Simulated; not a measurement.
# Mn4Ge4Er4, PBE: a self-consistent calculation at fixed positions

Program: an electronic-structure code (development build), plane waves with its own PAW datasets. The cell is disordered. It was generated, and needn't be a real material.

## Input

Lengths are in Å, energies in eV and positions fractional. Keys for the starting density, mixing and convergence are left out.

```yaml
crystal:
  lattice:
    - [6.467249, -0.296417, 0.23704]
    - [-1.578751, 6.339223, -0.582189]
    - [0.104873, 0.384957, 6.014478]
  atoms:
    - { symbol: Mn, position: [0.802389, 0.868311, 0.561687] }
    - { symbol: Mn, position: [0.918231, 0.346248, 0.412147] }
    - { symbol: Mn, position: [0.068927, 0.736236, 0.293159] }
    - { symbol: Mn, position: [0.144321, 0.931918, 0.780237] }
    - { symbol: Ge, position: [0.391639, 0.817135, 0.036604] }
    - { symbol: Ge, position: [0.019903, 0.346715, 0.838353] }
    - { symbol: Ge, position: [0.491556, 0.498969, 0.978227] }
    - { symbol: Ge, position: [0.674995, 0.556612, 0.31022] }
    - { symbol: Er, position: [0.352233, 0.629636, 0.595422] }
    - { symbol: Er, position: [0.827713, 0.990591, 0.104387] }
    - { symbol: Er, position: [0.287124, 0.183312, 0.343888] }
    - { symbol: Er, position: [0.587956, 0.168552, 0.743631] }
kpoints:
  mp_grid: { grid: [3, 3, 3], shift: [0.0, 0.0, 0.0] }
magnetization:
  spin_polarized: false
scf:
  occupations: { method: fermi_dirac, width: 0.0973 }
  lower_state_search: "off"
hamiltonian:
  pseudopotentials: { kind: paw }
  xc: pbe
basis:
  ecutwfc: 420
```

## Result

- Free energy: -81114.3407 eV per cell, -6759.5284 eV per atom (its zero depends on the PAW datasets)
- Energy extrapolated to zero smearing: -81113.2519 eV per cell
- Valence electrons: 204
- k-points at the start of the run: 14
- Spin: not polarised

Electrons near each atom are the smooth valence density's integral over a sphere (radii in Å: Mn 1.40, Ge 1.40, Er 1.40). The spheres may overlap, only waves up to 11 Å⁻¹ are summed, and the values aren't ionic charges.

| Atom | Electrons |
|---|---|
| Mn 1 | 14.37 |
| Mn 2 | 14.38 |
| Mn 3 | 14.49 |
| Mn 4 | 14.33 |
| Ge 5 | 13.22 |
| Ge 6 | 12.84 |
| Ge 7 | 13.17 |
| Ge 8 | 13.29 |
| Er 9 | 20.20 |
| Er 10 | 20.18 |
| Er 11 | 20.10 |
| Er 12 | 20.19 |

Long-wave Fourier components of the smooth valence density, as its integral over the cell times exp(-iG·r), in electrons:

| h k l | d, Å | Re | Im |
|---|---|---|---|
| 0 1 0 | 6.280 | 9.88 | 4.06 |
| 1 0 0 | 6.198 | -2.21 | -2.92 |
| 0 0 1 | 6.019 | -10.8 | -1.46 |
| 1 -1 0 | 5.223 | 6.34 | 9.45 |
| 1 0 1 | 4.416 | -2.03 | -10.8 |
| 0 1 -1 | 4.383 | 6.40 | -4.58 |
| 0 1 1 | 4.309 | 21.4 | 7.27 |
| 1 0 -1 | 4.226 | -15.0 | 19.2 |
| 1 -1 1 | 4.049 | -13.7 | -14.3 |
| 1 1 0 | 3.889 | 23.5 | 5.98 |
| 1 -1 -1 | 3.849 | 11.9 | 31.2 |
| 1 1 1 | 3.292 | 6.01 | 14.4 |
| 1 1 -1 | 3.242 | 25.6 | -18.2 |
| 1 -2 0 | 3.195 | 11.4 | -18.6 |

This state isn't known to be the ground state.
